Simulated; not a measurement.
# Ti2O2Si2, r2SCAN: a self-consistent calculation at fixed positions

Program: an electronic-structure code (development build), plane waves with its own PAW datasets. The cell is a known structure type with other elements put in, at an estimated volume. It was generated, and needn't be a real material.

## Input

Lengths are in Å, energies in eV and positions fractional. Keys for the starting density, mixing and convergence are left out.

```yaml
crystal:
  lattice:
    - [3.47009806, 0.0, 0.0]
    - [0.0, 3.47009806, 0.0]
    - [0.0, 0.0, 7.81757814]
  atoms:
    - { symbol: Ti, position: [0.0, 0.5, 0.27] }
    - { symbol: Ti, position: [0.5, 0.0, 0.73] }
    - { symbol: O, position: [0.0, 0.5, 0.625] }
    - { symbol: O, position: [0.5, 0.0, 0.375] }
    - { symbol: Si, position: [0.0, 0.0, 0.0] }
    - { symbol: Si, position: [0.5, 0.5, 0.0] }
kpoints:
  mp_grid: { grid: [5, 5, 3], shift: [0.0, 0.0, 0.0] }
magnetization:
  spin_polarized: false
scf:
  occupations: { method: cold, width: 0.0188 }
  lower_state_search: "off"
hamiltonian:
  pseudopotentials: { kind: paw }
  xc: r2scan
basis:
  ecutwfc: 500
```

## Result

- Free energy: -7424.2864 eV per cell, -1237.3811 eV per atom (its zero depends on the PAW datasets)
- Energy extrapolated to zero smearing: -7424.2862 eV per cell
- Valence electrons: 44
- k-points at the start of the run: 12
- Spin: not polarised

Electrons near each atom are the smooth valence density's integral over a sphere (radii in Å: Ti 1.40, O 0.95, Si 1.40). The spheres may overlap, only waves up to 11 Å⁻¹ are summed, and the values aren't ionic charges.

| Atom | Electrons |
|---|---|
| Ti 1 | 10.40 |
| Ti 2 | 10.40 |
| O 3 | 5.43 |
| O 4 | 5.43 |
| Si 5 | 3.65 |
| Si 6 | 3.65 |

Long-wave Fourier components of the smooth valence density, as its integral over the cell times exp(-iG·r), in electrons:

| h k l | d, Å | Re | Im |
|---|---|---|---|
| 0 0 1 | 7.818 | -4.28 | 0.00 |
| 0 0 2 | 3.909 | -12.8 | 0.00 |
| 0 1 1 | 3.172 | 0.00 | 8.26 |
| 0 1 -1 | 3.172 | 0.00 | -8.26 |
| 1 0 1 | 3.172 | 0.00 | -8.26 |
| 1 0 -1 | 3.172 | 0.00 | 8.26 |
| 0 0 3 | 2.606 | 11.1 | 0.00 |
| 0 1 2 | 2.595 | 0.00 | 5.09 |
| 0 1 -2 | 2.595 | 0.00 | -5.09 |
| 1 0 2 | 2.595 | 0.00 | -5.09 |
| 1 0 -2 | 2.595 | 0.00 | 5.09 |
| 1 1 0 | 2.454 | -18.7 | 0.00 |
| 1 -1 0 | 2.454 | -18.7 | 0.00 |
| 1 1 1 | 2.341 | 7.17 | 0.00 |

This state isn't known to be the ground state.
